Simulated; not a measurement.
# Zn2P2O6, r2SCAN: a self-consistent calculation at fixed positions

Program: an electronic-structure code (development build), plane waves with its own PAW datasets. The cell is a known structure type with other elements put in, at an estimated volume. It was generated, and needn't be a real material.

## Input

Lengths are in Å, energies in eV and positions fractional. Keys for the starting density, mixing and convergence are left out.

```yaml
crystal:
  lattice:
    - [4.941659, 0.0, 0.0]
    - [-2.47083, 4.27961, 0.0]
    - [-2.47083, 1.426537, 5.319262]
  atoms:
    - { symbol: Zn, position: [0.0, 0.0, 0.0] }
    - { symbol: Zn, position: [0.5, 0.5, 0.5] }
    - { symbol: P, position: [0.25, 0.75, 0.75] }
    - { symbol: P, position: [0.75, 0.25, 0.25] }
    - { symbol: O, position: [0.5264, 0.75, 0.75] }
    - { symbol: O, position: [0.25, 0.0264, 0.75] }
    - { symbol: O, position: [0.9736, 0.4736, 0.75] }
    - { symbol: O, position: [0.4736, 0.25, 0.25] }
    - { symbol: O, position: [0.75, 0.9736, 0.25] }
    - { symbol: O, position: [0.0264, 0.5264, 0.25] }
kpoints:
  mp_grid: { grid: [4, 4, 4], shift: [0.0, 0.0, 0.5] }
magnetization:
  spin_polarized: false
scf:
  occupations: { method: methfessel_paxton, width: 0.1388 }
  lower_state_search: "off"
hamiltonian:
  pseudopotentials: { kind: paw }
  xc: r2scan
total_charge: -2
basis:
  ecutwfc: 500
```

## Result

- Free energy: -11552.9840 eV per cell, -1155.2984 eV per atom (its zero depends on the PAW datasets)
- Energy extrapolated to zero smearing: -11552.9818 eV per cell
- Valence electrons: 72
- k-points at the start of the run: 10
- Spin: not polarised

Electrons near each atom are the smooth valence density's integral over a sphere (radii in Å: Zn 1.40, P 1.39, O 0.95). The spheres may overlap, only waves up to 11 Å⁻¹ are summed, and the values aren't ionic charges.

| Atom | Electrons |
|---|---|
| Zn 1 | 11.42 |
| Zn 2 | 11.42 |
| P 3 | 11.62 |
| P 4 | 11.62 |
| O 5 | 6.15 |
| O 6 | 6.15 |
| O 7 | 6.15 |
| O 8 | 6.15 |
| O 9 | 6.15 |
| O 10 | 6.15 |

Long-wave Fourier components of the smooth valence density, as its integral over the cell times exp(-iG·r), in electrons:

| h k l | d, Å | Re | Im |
|---|---|---|---|
| 1 -1 0 | 3.771 | 7.28 | 0.00 |
| 1 0 -1 | 3.771 | 7.28 | 0.00 |
| 0 1 1 | 3.771 | 7.28 | 0.00 |
| 0 1 -1 | 2.918 | 25.8 | 0.00 |
| 1 0 1 | 2.918 | 25.8 | 0.00 |
| 1 -1 -2 | 2.918 | 25.8 | 0.00 |
| 0 0 2 | 2.660 | -11.5 | 0.00 |
| 2 -1 -1 | 2.471 | 7.16 | 0.00 |
| 1 -2 -1 | 2.471 | 7.16 | 0.00 |
| 1 1 0 | 2.471 | 7.16 | 0.00 |
| 1 -2 0 | 2.241 | 16.3 | 0.00 |
| 2 -1 0 | 2.241 | -16.3 | 0.00 |
| 1 1 1 | 2.241 | 16.3 | 0.00 |
| 1 -2 -2 | 2.241 | -16.3 | 0.00 |

This state isn't known to be the ground state.
